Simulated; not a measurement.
# SnSe4Cu2Zn, LDA +U: a self-consistent calculation at fixed positions

Program: an electronic-structure code (development build), plane waves with its own PAW datasets. The cell is strained, with displaced atoms. It was generated, and needn't be a real material.

## Input

Lengths are in Å, energies in eV and positions fractional. Keys for the starting density, mixing and convergence are left out.

```yaml
crystal:
  lattice:
    - [0.001766, 5.739209, 0.002886]
    - [5.686079, 0.001766, 0.016617]
    - [2.827361, 2.867611, -5.668949]
  atoms:
    - { symbol: Sn, position: [0.526495, 0.537501, 0.992834] }
    - { symbol: Se, position: [0.594631, 0.620943, 0.249942] }
    - { symbol: Se, position: [0.383318, 0.892457, 0.749137] }
    - { symbol: Se, position: [0.090195, 0.153795, 0.264068] }
    - { symbol: Se, position: [0.911566, 0.376064, 0.747227] }
    - { symbol: Cu, position: [0.765455, 0.245937, 0.515808] }
    - { symbol: Cu, position: [0.275088, 0.775994, 0.491506] }
    - { symbol: Zn, position: [0.022588, 0.00085, 0.997281] }
kpoints:
  mp_grid: { grid: [4, 4, 3], shift: [0.5, 0.0, 0.5] }
magnetization:
  spin_polarized: true
scf:
  occupations: { method: fermi_dirac }
hamiltonian:
  pseudopotentials: { kind: paw }
  xc: lda
  hubbard:
    projectors: all-electron-ortho-atomic
    sites: [{ species: Cu, l: d, u_eff: 6.78 }]
    double_counting: amf
basis:
  ecutwfc: 420
```

## Result

- Free energy: -43771.3943 eV per cell, -5471.4243 eV per atom (its zero depends on the PAW datasets)
- Energy extrapolated to zero smearing: -43771.3897 eV per cell
- Valence electrons: 128
- k-points at the start of the run: 24
- Spin: collinear, with every site's spin moment under 0.01 μB

Electrons near each atom are the smooth valence density's integral over a sphere (radii in Å: Sn 1.40, Se 1.40, Cu 1.40, Zn 1.40). The spheres may overlap, only waves up to 11 Å⁻¹ are summed, and the values aren't ionic charges.

| Atom | Electrons |
|---|---|
| Sn 1 | 12.57 |
| Se 2 | 15.34 |
| Se 3 | 15.20 |
| Se 4 | 15.15 |
| Se 5 | 15.07 |
| Cu 6 | 18.68 |
| Cu 7 | 18.50 |
| Zn 8 | 11.31 |

Long-wave Fourier components of the smooth valence density, as its integral over the cell times exp(-iG·r), in electrons:

| h k l | d, Å | Re | Im |
|---|---|---|---|
| 0 0 1 | 5.679 | -14.2 | 1.49 |
| 1 0 0 | 5.124 | -0.08 | -1.13 |
| 1 0 1 | 5.120 | -1.27 | 2.19 |
| 0 1 0 | 5.096 | 1.52 | -0.62 |
| 0 1 1 | 5.073 | -2.54 | 6.50 |
| 1 1 1 | 4.040 | -13.1 | -4.51 |
| 1 -1 0 | 4.038 | -13.8 | 10.4 |
| 1 1 0 | 3.300 | 44.6 | -55.9 |
| 1 -1 1 | 3.296 | 51.1 | -47.6 |
| 1 -1 -1 | 3.285 | 42.5 | 42.0 |
| 1 1 2 | 3.285 | 49.5 | 34.3 |
| 1 0 -1 | 3.162 | 0.57 | -0.52 |
| 0 1 -1 | 3.160 | -4.39 | 0.71 |
| 1 0 2 | 3.159 | 3.84 | 1.77 |

This state isn't known to be the ground state.
